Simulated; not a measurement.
# Si2EuAu2, PBE +U with spin-orbit coupling: a self-consistent calculation at fixed positions

Program: an electronic-structure code (development build), plane waves with its own PAW datasets. The cell matches entry 1510397 of the Crystallography Open Database, at 0.989 times its volume per atom.

## Input

Lengths are in Å, energies in eV and positions fractional. Keys for the starting density, mixing and convergence are left out.

```yaml
crystal:
  lattice:
    - [0.0, 4.345811, 0.0]
    - [4.345811, 0.0, 0.0]
    - [2.172906, 2.172906, -5.042217]
  atoms:
    - { symbol: Si, position: [0.38, 0.38, 0.24] }
    - { symbol: Si, position: [0.62, 0.62, 0.76] }
    - { symbol: Eu, position: [0.0, 0.0, 0.0] }
    - { symbol: Au, position: [0.75, 0.25, 0.5] }
    - { symbol: Au, position: [0.25, 0.75, 0.5] }
kpoints:
  mp_grid: { grid: [5, 5, 4], shift: [0.5, 0.5, 0.5] }
magnetization:
  noncollinear: true
  spin_orbit: true
scf:
  occupations: { method: fermi_dirac }
hamiltonian:
  pseudopotentials: { kind: paw_fr }
  xc: pbe
  hubbard:
    projectors: all-electron-ortho-atomic
    sites: [{ species: Eu, l: f, u_eff: 6.59 }]
    double_counting: amf
basis:
  ecutwfc: 420
```

## Result

- Free energy: -36428.5263 eV per cell, -7285.7053 eV per atom (its zero depends on the PAW datasets)
- Energy extrapolated to zero smearing: -36428.4805 eV per cell
- Valence electrons: 63
- k-points at the start of the run: 30
- Spin: spinor wavefunctions, with every site's spin moment under 0.01 μB

Electrons near each atom are the smooth valence density's integral over a sphere (radii in Å: Si 1.40, Eu 1.40, Au 1.40). The spheres may overlap, only waves up to 11 Å⁻¹ are summed, and the values aren't ionic charges.

| Atom | Electrons |
|---|---|
| Si 1 | 3.56 |
| Si 2 | 3.56 |
| Eu 3 | 14.57 |
| Au 4 | 18.05 |
| Au 5 | 18.05 |

Eigenvalues of the Hubbard occupation matrices (spin and orbital together):

- Eu 3 4f: 0.01 0.01 0.02 0.02 0.02 0.02 0.04 0.04 1.00 1.00 1.00 1.00 1.00 1.00

Long-wave Fourier components of the smooth valence density, as its integral over the cell times exp(-iG·r), in electrons:

| h k l | d, Å | Re | Im |
|---|---|---|---|
| 0 0 1 | 5.042 | -17.9 | 0.00 |
| 0 1 0 | 3.991 | 8.91 | 0.00 |
| 1 0 0 | 3.991 | 8.91 | 0.00 |
| 0 1 1 | 3.991 | 8.91 | 0.00 |
| 1 0 1 | 3.991 | 8.91 | 0.00 |
| 1 1 1 | 3.073 | -12.0 | 0.00 |
| 1 -1 0 | 3.073 | -12.0 | 0.00 |
| 0 1 2 | 2.659 | 9.23 | 0.00 |
| 0 1 -1 | 2.659 | 9.23 | 0.00 |
| 1 0 2 | 2.659 | 9.23 | 0.00 |
| 1 0 -1 | 2.659 | 9.23 | 0.00 |
| 1 1 0 | 2.624 | 28.8 | 0.00 |
| 1 1 2 | 2.624 | 28.8 | 0.00 |
| 1 -1 1 | 2.624 | 28.8 | 0.00 |

A later search on this cell and these settings reached a state 346 meV per atom lower, so the state above isn't the ground state.
